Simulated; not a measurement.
# K2Ag2Br4, r2SCAN: a self-consistent calculation at fixed positions

Program: an electronic-structure code (development build), plane waves with its own PAW datasets. The cell is a known structure type with other elements put in, then strained and with its atoms displaced. It was generated, and needn't be a real material.

## Input

Lengths are in Å, energies in eV and positions fractional. Keys for the starting density, mixing and convergence are left out.

```yaml
crystal:
  lattice:
    - [0.099108, 4.403574, 0.172524]
    - [9.650506, -1.98632, -0.282934]
    - [0.117582, -0.224243, -6.006302]
  atoms:
    - { symbol: K, position: [0.667597, 0.177101, 0.762951] }
    - { symbol: K, position: [0.418415, 0.829339, 0.269665] }
    - { symbol: Ag, position: [0.176623, 0.403075, 0.25874] }
    - { symbol: Ag, position: [0.79136, 0.586606, 0.751478] }
    - { symbol: Br, position: [0.9988, 0.848811, 0.761739] }
    - { symbol: Br, position: [0.090753, 0.144204, 0.238312] }
    - { symbol: Br, position: [0.256912, 0.444043, 0.750944] }
    - { symbol: Br, position: [0.716065, 0.527188, 0.219487] }
kpoints:
  mp_grid: { grid: [4, 2, 3], shift: [0.0, 0.0, 0.0] }
magnetization:
  spin_polarized: false
scf:
  occupations: { method: fermi_dirac }
  lower_state_search: "off"
hamiltonian:
  pseudopotentials: { kind: paw }
  xc: r2scan
basis:
  ecutwfc: 500
```

## Result

- Free energy: -29473.1611 eV per cell, -3684.1451 eV per atom (its zero depends on the PAW datasets)
- Energy extrapolated to zero smearing: -29473.1611 eV per cell
- Valence electrons: 84
- k-points at the start of the run: 14
- Spin: not polarised

Electrons near each atom are the smooth valence density's integral over a sphere (radii in Å: K 1.40, Ag 1.40, Br 1.40). The spheres may overlap, only waves up to 11 Å⁻¹ are summed, and the values aren't ionic charges.

| Atom | Electrons |
|---|---|
| K 1 | 7.78 |
| K 2 | 7.78 |
| Ag 3 | 18.11 |
| Ag 4 | 18.03 |
| Br 5 | 6.11 |
| Br 6 | 6.14 |
| Br 7 | 6.19 |
| Br 8 | 6.23 |

Long-wave Fourier components of the smooth valence density, as its integral over the cell times exp(-iG·r), in electrons:

| h k l | d, Å | Re | Im |
|---|---|---|---|
| 0 1 0 | 9.686 | -27.5 | -2.11 |
| 0 0 1 | 5.989 | 0.88 | 0.17 |
| 0 1 1 | 5.194 | -11.4 | -1.38 |
| 0 1 -1 | 5.000 | 11.1 | 0.36 |
| 0 2 0 | 4.843 | 10.9 | 2.61 |
| 1 0 0 | 4.326 | 9.48 | 0.93 |
| 1 -1 0 | 4.239 | 5.32 | 1.24 |
| 0 2 1 | 3.847 | 24.8 | -1.87 |
| 1 1 0 | 3.713 | -17.9 | -5.01 |
| 0 2 -1 | 3.690 | -23.8 | -2.40 |
| 1 0 -1 | 3.624 | 29.3 | 1.39 |
| 1 -1 -1 | 3.607 | -27.5 | -1.78 |
| 1 -2 0 | 3.554 | -26.4 | 0.15 |
| 1 0 1 | 3.400 | -27.7 | 2.66 |

This state isn't known to be the ground state.
